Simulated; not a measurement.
# Cr2O4, PBE +U: a self-consistent calculation at fixed positions

Program: an electronic-structure code (development build), plane waves with its own PAW datasets. The cell is a known structure type with other elements put in, at an estimated volume. It was generated, and needn't be a real material.

## Input

Lengths are in Å, energies in eV and positions fractional. Keys for the starting density, mixing and convergence are left out.

```yaml
crystal:
  lattice:
    - [4.37101561, 0.0, 0.0]
    - [0.0, 4.37101561, 0.0]
    - [0.0, 0.0, 2.87329444]
  atoms:
    - { symbol: Cr, position: [0.0, 0.0, 0.0], spin: 3.0 }
    - { symbol: Cr, position: [0.5, 0.5, 0.5], spin: 3.0 }
    - { symbol: O, position: [0.304, 0.304, 0.0] }
    - { symbol: O, position: [0.696, 0.696, 0.0] }
    - { symbol: O, position: [0.804, 0.196, 0.5] }
    - { symbol: O, position: [0.196, 0.804, 0.5] }
kpoints:
  mp_grid: { grid: [4, 4, 6], shift: [0.5, 0.5, 0.5] }
magnetization:
  spin_polarized: true
scf:
  occupations: { method: fermi_dirac, width: 0.0137 }
hamiltonian:
  pseudopotentials: { kind: paw }
  xc: pbe
  hubbard:
    sites: [{ species: Cr, l: d, u_eff: 6.74 }]
    projectors: all-electron-ortho-atomic
basis:
  ecutwfc: 420
```

## Result

- Free energy: -9016.0925 eV per cell, -1502.6821 eV per atom (its zero depends on the PAW datasets)
- Energy extrapolated to zero smearing: -9016.0917 eV per cell
- Valence electrons: 52
- k-points at the start of the run: 9
- Spin: collinear
- Total spin moment of the cell: about 4.0 μB

Electrons near each atom are the smooth valence density's integral over a sphere (radii in Å: Cr 1.40, O 0.95). The spheres may overlap, only waves up to 11 Å⁻¹ are summed, and the values aren't ionic charges. The spin moments are the program's own, from other spheres that don't overlap.

| Atom | Electrons | Spin moment, μB |
|---|---|---|
| Cr 1 | 14.99 | 2.17 |
| Cr 2 | 14.99 | 2.17 |
| O 3 | 5.79 | -0.33 |
| O 4 | 5.79 | -0.33 |
| O 5 | 5.79 | -0.33 |
| O 6 | 5.79 | -0.33 |

Long-wave Fourier components of the smooth valence density, as its integral over the cell times exp(-iG·r), in electrons:

| h k l | d, Å | Re | Im |
|---|---|---|---|
| 1 1 0 | 3.091 | 20.8 | 0.00 |
| 1 -1 0 | 3.091 | 20.8 | 0.00 |
| 0 1 1 | 2.401 | 10.7 | 0.00 |
| 0 1 -1 | 2.401 | 10.7 | 0.00 |
| 1 0 1 | 2.401 | 10.7 | 0.00 |
| 1 0 -1 | 2.401 | 10.7 | 0.00 |
| 0 2 0 | 2.186 | 3.86 | 0.00 |
| 2 0 0 | 2.186 | 3.86 | 0.00 |
| 1 1 1 | 2.104 | -11.5 | 0.00 |
| 1 1 -1 | 2.104 | -11.5 | 0.00 |
| 1 -1 1 | 2.104 | 11.5 | 0.00 |
| 1 -1 -1 | 2.104 | 11.5 | 0.00 |
| 1 2 0 | 1.955 | 7.01 | 0.00 |
| 1 -2 0 | 1.955 | -7.01 | 0.00 |

This state isn't known to be the ground state.
